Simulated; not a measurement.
# S2CrNa, r2SCAN +U: a self-consistent calculation at fixed positions

Program: an electronic-structure code (development build), plane waves with its own PAW datasets. The cell is a known structure type with other elements put in, then strained and with its atoms displaced. It was generated, and needn't be a real material.

## Input

Lengths are in Å, energies in eV and positions fractional. Keys for the starting density, mixing and convergence are left out.

```yaml
crystal:
  lattice:
    - [0.024781, 3.580855, -0.10552]
    - [2.959603, -1.768964, 0.118875]
    - [-1.125301, 1.988488, -6.622952]
  atoms:
    - { symbol: S, position: [0.808976, 0.772285, 0.188329] }
    - { symbol: S, position: [0.226399, 0.232789, 0.819067] }
    - { symbol: Cr, position: [0.520993, 0.933823, 0.98263] }
    - { symbol: Na, position: [0.028022, 0.497731, 0.503056] }
kpoints:
  mp_grid: { grid: [6, 6, 3], shift: [0.5, 0.0, 0.5] }
magnetization:
  spin_polarized: true
scf:
  occupations: { method: gaussian, width: 0.0592 }
hamiltonian:
  pseudopotentials: { kind: paw }
  xc: r2scan
  hubbard: { projectors: atomic, sites: [{ species: Cr, l: d, u_eff: 6.15 }] }
basis:
  ecutwfc: 500
```

## Result

- Free energy: -6683.1824 eV per cell, -1670.7956 eV per atom (its zero depends on the PAW datasets)
- Energy extrapolated to zero smearing: -6683.1824 eV per cell
- Valence electrons: 35
- k-points at the start of the run: 54
- Spin: collinear
- Total spin moment of the cell: about 3.0 μB

Electrons near each atom are the smooth valence density's integral over a sphere (radii in Å: S 1.32, Cr 1.40, Na 1.40). The spheres may overlap, only waves up to 11 Å⁻¹ are summed, and the values aren't ionic charges. The spin moments are the program's own, from other spheres that don't overlap.

| Atom | Electrons | Spin moment, μB |
|---|---|---|
| S 1 | 5.48 | -0.22 |
| S 2 | 5.66 | -0.18 |
| Cr 3 | 13.71 | 2.94 |
| Na 4 | 8.30 | 0.00 |

Eigenvalues of the Hubbard occupation matrices (spin up; spin down):

- Cr 3 3d: 0.73 0.74 0.99 0.99 0.99; 0.10 0.11 0.12 0.38 0.42

Long-wave Fourier components of the smooth valence density, as the integral over the cell of the density times exp(-iG·r), in electrons:

| h k l | d, Å | Re | Im |
|---|---|---|---|
| 0 0 1 | 6.534 | 8.43 | 1.40 |
| 0 0 2 | 3.267 | 12.2 | 2.06 |
| 1 -1 1 | 3.040 | -0.51 | 2.45 |
| 1 0 0 | 3.034 | -1.41 | -0.11 |
| 1 0 1 | 2.968 | -10.6 | 0.79 |
| 0 1 0 | 2.917 | 2.50 | 3.58 |
| 0 1 -1 | 2.878 | 10.9 | 2.95 |
| 1 -1 0 | 2.845 | -9.29 | 5.51 |
| 1 -1 2 | 2.676 | -17.7 | 4.73 |
| 1 0 -1 | 2.577 | -17.4 | 3.26 |
| 0 1 1 | 2.490 | 16.6 | 3.98 |
| 1 0 2 | 2.460 | -0.34 | -2.28 |
| 0 1 -2 | 2.421 | -0.85 | 1.23 |
| 1 -1 -1 | 2.320 | 1.22 | 3.62 |

This state isn't known to be the ground state.
